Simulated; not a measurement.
# Co2VGa, PBE +U: a self-consistent calculation at fixed positions

Program: an electronic-structure code (development build), plane waves with its own PAW datasets. The cell is strained, with displaced atoms. It was generated, and needn't be a real material.

## Input

Lengths are in Å, energies in eV and positions fractional. Keys for the starting density, mixing and convergence are left out.

```yaml
crystal:
  lattice:
    - [0.099047, 3.013716, 2.858283]
    - [2.996852, 0.014451, 2.942879]
    - [2.950611, 3.05207, 0.060692]
  atoms:
    - { symbol: Co, position: [0.278805, 0.231058, 0.209466] }
    - { symbol: Co, position: [0.712807, 0.755291, 0.78349] }
    - { symbol: V, position: [0.449707, 0.500588, 0.580225] }
    - { symbol: Ga, position: [0.998627, 0.038463, 0.96664] }
kpoints:
  mp_grid: { grid: [5, 5, 5], shift: [0.0, 0.5, 0.0] }
magnetization:
  spin_polarized: true
  magnetic_field: -2.22
scf:
  occupations: { method: fermi_dirac }
hamiltonian:
  pseudopotentials: { kind: paw }
  xc: pbe
  hubbard:
    projectors: all-electron-ortho-atomic
    sites:
      - { species: Co, l: d, u_eff: 4.07 }
      - { species: V, l: d, u_eff: 4.79 }
basis:
  ecutwfc: 420
```

## Result

- Free energy: -16938.6648 eV per cell, -4234.6662 eV per atom (its zero depends on the PAW datasets)
- Energy extrapolated to zero smearing: -16938.6381 eV per cell
- Valence electrons: 60
- k-points at the start of the run: 63
- Spin: collinear
- Total spin moment of the cell: about -0.6 μB

Electrons near each atom are the smooth valence density's integral over a sphere (radii in Å: Co 1.39, V 1.40, Ga 1.40). The spheres may overlap, only waves up to 11 Å⁻¹ are summed, and the values aren't ionic charges. The spin moments are the program's own, from other spheres that don't overlap.

| Atom | Electrons | Spin moment, μB |
|---|---|---|
| Co 1 | 17.02 | -1.59 |
| Co 2 | 16.89 | -1.72 |
| V 3 | 12.56 | 2.15 |
| Ga 4 | 12.57 | -0.02 |

Long-wave Fourier components of the smooth valence density, as the integral over the cell of the density times exp(-iG·r), in electrons:

| h k l | d, Å | Re | Im |
|---|---|---|---|
| 1 1 1 | 3.461 | -1.96 | 1.29 |
| 0 1 0 | 3.439 | 2.38 | -2.23 |
| 0 0 1 | 3.362 | 7.74 | 6.54 |
| 1 0 0 | 3.305 | -4.39 | -2.87 |
| 1 0 1 | 3.025 | -8.13 | -0.84 |
| 0 1 1 | 2.921 | -7.48 | -5.89 |
| 1 1 0 | 2.868 | -8.03 | -1.24 |
| 1 1 2 | 2.121 | 30.7 | -0.42 |
| 1 2 1 | 2.100 | 32.3 | -0.44 |
| 0 1 -1 | 2.090 | 31.4 | 0.17 |
| 1 -1 0 | 2.083 | 31.6 | 3.34 |
| 2 1 1 | 2.072 | 32.4 | 2.94 |
| 1 0 -1 | 1.997 | 27.9 | 2.89 |
| 2 1 2 | 1.823 | 3.78 | 3.45 |

This state isn't known to be the ground state.
